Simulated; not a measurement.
# ErV2O8K3, LDA +U: a self-consistent calculation at fixed positions

Program: an electronic-structure code (development build), plane waves with its own PAW datasets. The cell is disordered. It was generated, and needn't be a real material.

## Input

Lengths are in Å, energies in eV and positions fractional. Keys for the starting density, mixing and convergence are left out.

```yaml
crystal:
  lattice:
    - [6.653742, 0.301427, 0.141785]
    - [-2.355702, 6.241463, 0.98811]
    - [0.769027, -0.897509, 5.895177]
  atoms:
    - { symbol: Er, position: [0.451963, 0.910264, 0.544098] }
    - { symbol: V, position: [0.678413, 0.656889, 0.815979] }
    - { symbol: V, position: [0.240082, 0.154041, 0.164311] }
    - { symbol: O, position: [0.486044, 0.276642, 0.691554] }
    - { symbol: O, position: [0.040197, 0.678451, 0.749118] }
    - { symbol: O, position: [0.945762, 0.86303, 0.152758] }
    - { symbol: O, position: [0.699253, 0.896356, 0.108985] }
    - { symbol: O, position: [0.327162, 0.437149, 0.79443] }
    - { symbol: O, position: [0.792079, 0.181844, 0.289038] }
    - { symbol: O, position: [0.816016, 0.373562, 0.948508] }
    - { symbol: O, position: [0.175229, 0.907176, 0.887447] }
    - { symbol: K, position: [0.173159, 0.602739, 0.157526] }
    - { symbol: K, position: [0.000217, 0.134409, 0.669204] }
    - { symbol: K, position: [0.626283, 0.506722, 0.319437] }
kpoints:
  mp_grid: { grid: [3, 3, 3], shift: [0.0, 0.0, 0.0] }
magnetization:
  spin_polarized: false
scf:
  occupations: { method: methfessel_paxton, width: 0.0286 }
hamiltonian:
  pseudopotentials: { kind: paw }
  xc: lda
  hubbard:
    projectors: all-electron-ortho-atomic
    sites:
      - { species: Er, l: f, u: 5.36, j: 0.42 }
      - { species: V, l: d, u: 4.63, j: 0.43 }
basis:
  ecutwfc: 420
```

## Result

- Free energy: -26481.0856 eV per cell, -1891.5061 eV per atom (its zero depends on the PAW datasets)
- Energy extrapolated to zero smearing: -26481.0857 eV per cell
- Valence electrons: 123
- k-points at the start of the run: 14
- Spin: not polarised

Electrons near each atom are the smooth valence density's integral over a sphere (radii in Å: Er 1.40, V 1.40, O 0.95, K 1.40). The spheres may overlap, only waves up to 11 Å⁻¹ are summed, and the values aren't ionic charges.

| Atom | Electrons |
|---|---|
| Er 1 | 19.93 |
| V 2 | 11.54 |
| V 3 | 11.55 |
| O 4 | 5.35 |
| O 5 | 5.33 |
| O 6 | 5.34 |
| O 7 | 5.32 |
| O 8 | 5.35 |
| O 9 | 5.28 |
| O 10 | 5.27 |
| O 11 | 5.40 |
| K 12 | 7.88 |
| K 13 | 7.87 |
| K 14 | 7.92 |

Eigenvalues of the Hubbard occupation matrices (for one spin):

- Er 1 4f: 0.00 0.97 0.99 0.99 1.00 1.00 1.00
- V 2 3d: 0.04 0.07 0.16 0.52 0.91
- V 3 3d: 0.03 0.04 0.04 0.79 0.92

Long-wave Fourier components of the smooth valence density, as its integral over the cell times exp(-iG·r), in electrons:

| h k l | d, Å | Re | Im |
|---|---|---|---|
| 0 1 0 | 6.425 | 10.7 | 8.52 |
| 1 0 0 | 6.288 | -9.81 | -2.02 |
| 0 0 1 | 5.952 | 4.45 | 7.58 |
| 1 -1 0 | 5.377 | 3.87 | -6.20 |
| 1 0 1 | 4.651 | 22.8 | -4.29 |
| 0 1 1 | 4.375 | -20.0 | -5.24 |
| 0 1 -1 | 4.357 | -4.79 | 5.87 |
| 1 -1 1 | 4.236 | 20.8 | -7.46 |
| 1 0 -1 | 4.055 | 19.4 | 7.89 |
| 1 1 0 | 3.939 | -5.44 | -14.3 |
| 1 -1 -1 | 3.783 | 13.5 | -7.67 |
| 1 1 1 | 3.427 | 8.61 | 7.96 |
| 1 -2 0 | 3.291 | -7.89 | 13.6 |
| 2 -1 0 | 3.235 | -0.81 | 3.49 |

This state isn't known to be the ground state.
